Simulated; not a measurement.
# Rb2Gd2S4, r2SCAN +U: a self-consistent calculation at fixed positions

Program: an electronic-structure code (development build), plane waves with its own PAW datasets. The cell matches entry 4004090 of the Crystallography Open Database, at 0.996 times its volume per atom.

## Input

Lengths are in Å, energies in eV and positions fractional. Keys for the starting density, mixing and convergence are left out.

```yaml
crystal:
  lattice:
    - [0.0, 2.3621495, 15.2272258]
    - [-2.04566911, -1.18106476, 15.2272258]
    - [2.04566911, -1.18106476, 15.2272258]
  atoms:
    - { symbol: Rb, position: [0.0, 0.0, 0.0] }
    - { symbol: Rb, position: [0.5, 0.5, 0.5] }
    - { symbol: Gd, position: [0.25, 0.25, 0.25], spin: 7.0 }
    - { symbol: Gd, position: [0.75, 0.75, 0.75], spin: -7.0 }
    - { symbol: S, position: [0.1162, 0.1162, 0.1162] }
    - { symbol: S, position: [0.6162, 0.6162, 0.6162] }
    - { symbol: S, position: [0.3838, 0.3838, 0.3838] }
    - { symbol: S, position: [0.8838, 0.8838, 0.8838] }
kpoints:
  mp_grid: { grid: [5, 5, 5], shift: [0.0, 0.0, 0.0] }
magnetization:
  spin_polarized: true
scf:
  occupations: { method: gaussian, width: 0.0122 }
hamiltonian:
  pseudopotentials: { kind: paw }
  xc: r2scan
  hubbard:
    projectors: all-electron-ortho-atomic
    sites: [{ species: Gd, l: f, u: 7.6, j: 0.48 }]
basis:
  ecutwfc: 500
```

## Result

- Free energy: -28888.2801 eV per cell, -3611.0350 eV per atom (its zero depends on the PAW datasets)
- Energy extrapolated to zero smearing: -28888.2801 eV per cell
- Valence electrons: 78
- k-points at the start of the run: 19
- Spin: collinear
- Total spin moment of the cell: about 0.0 μB

Electrons near each atom are the smooth valence density's integral over a sphere (radii in Å: Rb 1.40, Gd 1.40, S 1.32). The spheres may overlap, only waves up to 11 Å⁻¹ are summed, and the values aren't ionic charges. The spin moments are the program's own, from other spheres that don't overlap.

| Atom | Electrons | Spin moment, μB |
|---|---|---|
| Rb 1 | 7.49 | 0.00 |
| Rb 2 | 7.49 | 0.00 |
| Gd 3 | 15.58 | 7.02 |
| Gd 4 | 15.58 | -7.02 |
| S 5 | 5.42 | 0.05 |
| S 6 | 5.42 | -0.05 |
| S 7 | 5.42 | 0.05 |
| S 8 | 5.42 | -0.05 |

Long-wave Fourier components of the smooth valence density, as its integral over the cell times exp(-iG·r), in electrons:

| h k l | d, Å | Re | Im |
|---|---|---|---|
| 2 2 2 | 7.614 | -23.8 | 0.00 |
| 4 4 4 | 3.807 | 23.4 | 0.00 |
| 0 1 1 | 3.501 | -11.7 | 0.00 |
| 1 1 0 | 3.501 | -11.7 | 0.00 |
| 1 0 1 | 3.501 | -11.7 | 0.00 |
| 2 1 1 | 3.384 | 19.6 | 0.00 |
| 1 2 1 | 3.384 | 19.6 | 0.00 |
| 1 1 2 | 3.384 | 19.6 | 0.00 |
| 3 3 2 | 3.011 | 39.0 | 0.00 |
| 2 3 3 | 3.011 | 39.0 | 0.00 |
| 3 2 3 | 3.011 | 39.0 | 0.00 |
| 4 3 3 | 2.800 | -6.92 | 0.00 |
| 3 4 3 | 2.800 | -6.92 | 0.00 |
| 3 3 4 | 2.800 | -6.92 | 0.00 |

This state isn't known to be the ground state.
